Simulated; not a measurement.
# Li4Fe2In2F8, r2SCAN: a self-consistent calculation at fixed positions

Program: an electronic-structure code (development build), plane waves with its own PAW datasets. The cell is a known structure type with other elements put in, then strained and with its atoms displaced. It was generated, and needn't be a real material.

## Input

Lengths are in Å, energies in eV and positions fractional. Keys for the starting density, mixing and convergence are left out.

```yaml
crystal:
  lattice:
    - [6.885788, 0.030025, 0.043368]
    - [0.025595, 5.811694, 0.008389]
    - [0.034349, 0.007794, 5.413557]
  atoms:
    - { symbol: Li, position: [0.25008, 0.336138, 0.002032] }
    - { symbol: Li, position: [0.252502, 0.659713, 0.534987] }
    - { symbol: Li, position: [0.748158, 0.341682, 0.020462] }
    - { symbol: Li, position: [0.747446, 0.653267, 0.516127] }
    - { symbol: Fe, position: [0.487044, 0.817909, 0.000594] }
    - { symbol: Fe, position: [0.992, 0.173161, 0.500388] }
    - { symbol: In, position: [0.994989, 0.836824, 0.009591] }
    - { symbol: In, position: [0.51029, 0.180959, 0.514994] }
    - { symbol: F, position: [0.214191, 0.670498, 0.887986] }
    - { symbol: F, position: [0.264881, 0.307828, 0.386912] }
    - { symbol: F, position: [0.795599, 0.669519, 0.888133] }
    - { symbol: F, position: [0.729643, 0.311038, 0.398696] }
    - { symbol: F, position: [0.994877, 0.136226, 0.897826] }
    - { symbol: F, position: [0.49213, 0.866156, 0.416287] }
    - { symbol: F, position: [0.515091, 0.152739, 0.835942] }
    - { symbol: F, position: [0.005118, 0.830898, 0.357994] }
kpoints:
  mp_grid: { grid: [3, 3, 4], shift: [0.5, 0.5, 0.5] }
magnetization:
  spin_polarized: false
scf:
  occupations: { method: cold, width: 0.0108 }
  lower_state_search: "off"
hamiltonian:
  pseudopotentials: { kind: paw }
  xc: r2scan
basis:
  ecutwfc: 500
```

## Result

- Free energy: -27487.2422 eV per cell, -1717.9526 eV per atom (its zero depends on the PAW datasets)
- Energy extrapolated to zero smearing: -27487.2418 eV per cell
- Valence electrons: 126
- k-points at the start of the run: 18
- Spin: not polarised

Electrons near each atom are the smooth valence density's integral over a sphere (radii in Å: Li 1.40, Fe 1.40, In 1.40, F 0.96). The spheres may overlap, only waves up to 11 Å⁻¹ are summed, and the values aren't ionic charges.

| Atom | Electrons |
|---|---|
| Li 1 | 2.73 |
| Li 2 | 2.89 |
| Li 3 | 2.80 |
| Li 4 | 2.76 |
| Fe 5 | 15.18 |
| Fe 6 | 15.38 |
| In 7 | 12.73 |
| In 8 | 12.91 |
| F 9 | 6.82 |
| F 10 | 6.78 |
| F 11 | 6.84 |
| F 12 | 6.87 |
| F 13 | 6.83 |
| F 14 | 6.79 |
| F 15 | 6.89 |
| F 16 | 6.81 |

Long-wave Fourier components of the smooth valence density, as its integral over the cell times exp(-iG·r), in electrons:

| h k l | d, Å | Re | Im |
|---|---|---|---|
| 1 0 0 | 6.885 | 1.80 | 0.79 |
| 0 1 0 | 5.811 | 22.1 | -0.68 |
| 0 0 1 | 5.413 | -1.31 | 2.16 |
| 1 1 0 | 4.460 | 3.17 | -1.71 |
| 1 -1 0 | 4.422 | -2.78 | 2.17 |
| 1 0 1 | 4.282 | -1.76 | -3.36 |
| 1 0 -1 | 4.230 | -0.15 | 0.20 |
| 0 1 1 | 3.967 | -1.03 | 35.7 |
| 0 1 -1 | 3.955 | -1.01 | 36.0 |
| 1 1 1 | 3.460 | -3.57 | -2.10 |
| 2 0 0 | 3.443 | 35.0 | 2.42 |
| 1 -1 1 | 3.435 | -0.91 | -3.31 |
| 1 1 -1 | 3.425 | -0.45 | 1.58 |
| 1 -1 -1 | 3.415 | -1.19 | 3.27 |

This state isn't known to be the ground state.
